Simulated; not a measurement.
# Pb2Tl2Se4, a composed functional: a self-consistent calculation at fixed positions

Program: an electronic-structure code (development build), plane waves with its own PAW datasets. The cell is a known structure type with other elements put in, then strained and with its atoms displaced. It was generated, and needn't be a real material.

## Input

Lengths are in Å, energies in eV and positions fractional. Keys for the starting density, mixing and convergence are left out.

```yaml
crystal:
  lattice:
    - [-4.205144, 3.8172, 3.381172]
    - [4.08297, -3.902415, 3.337585]
    - [4.290654, 3.987926, -3.48167]
  atoms:
    - { symbol: Pb, position: [0.755974, 0.245725, 0.509259] }
    - { symbol: Pb, position: [0.24852, 0.739158, 0.493871] }
    - { symbol: Tl, position: [0.254889, 0.261036, 0.005054] }
    - { symbol: Tl, position: [0.741518, 0.739514, 0.991373] }
    - { symbol: Se, position: [0.680273, 0.180991, 0.842718] }
    - { symbol: Se, position: [0.173255, 0.332048, 0.502586] }
    - { symbol: Se, position: [0.334948, 0.845808, 0.15941] }
    - { symbol: Se, position: [0.822152, 0.672796, 0.498466] }
kpoints:
  mp_grid: { grid: [4, 4, 3], shift: [0.5, 0.0, 0.5] }
magnetization:
  spin_polarized: false
scf:
  occupations: { method: fermi_dirac, width: 0.0533 }
  lower_state_search: "off"
hamiltonian:
  pseudopotentials: { kind: paw }
  xc: { exchange: r2scan, correlation: pbesol }
basis:
  ecutwfc: 500
```

## Result

- Free energy: -68754.4950 eV per cell, -8594.3119 eV per atom (its zero depends on the PAW datasets)
- Energy extrapolated to zero smearing: -68754.4839 eV per cell
- Valence electrons: 118
- k-points at the start of the run: 24
- Spin: not polarised

Electrons near each atom are the smooth valence density's integral over a sphere (radii in Å: Pb 1.40, Tl 1.40, Se 1.40). The spheres may overlap, only waves up to 11 Å⁻¹ are summed, and the values aren't ionic charges.

| Atom | Electrons |
|---|---|
| Pb 1 | 12.22 |
| Pb 2 | 12.20 |
| Tl 3 | 11.16 |
| Tl 4 | 11.16 |
| Se 5 | 15.13 |
| Se 6 | 15.19 |
| Se 7 | 15.13 |
| Se 8 | 15.08 |

Long-wave Fourier components of the smooth valence density, as its integral over the cell times exp(-iG·r), in electrons:

| h k l | d, Å | Re | Im |
|---|---|---|---|
| 0 0 1 | 5.766 | -14.5 | 0.44 |
| 1 -1 0 | 5.649 | -13.7 | 1.08 |
| 1 0 -1 | 5.329 | 1.25 | -0.79 |
| 0 1 -1 | 5.153 | -0.82 | 0.77 |
| 0 1 0 | 5.150 | -1.42 | -0.94 |
| 1 0 0 | 5.027 | -0.78 | 0.76 |
| 1 -1 -1 | 4.184 | 9.74 | -2.00 |
| 1 -1 1 | 3.901 | 7.02 | -1.66 |
| 1 1 -1 | 3.357 | 14.7 | -3.54 |
| 1 0 -2 | 3.314 | 33.7 | -0.62 |
| 2 -1 -1 | 3.237 | -34.6 | -1.02 |
| 0 1 -2 | 3.198 | -31.5 | 1.78 |
| 0 1 1 | 3.196 | 33.3 | -2.27 |
| 1 -2 0 | 3.186 | -35.5 | -2.49 |

This state isn't known to be the ground state.
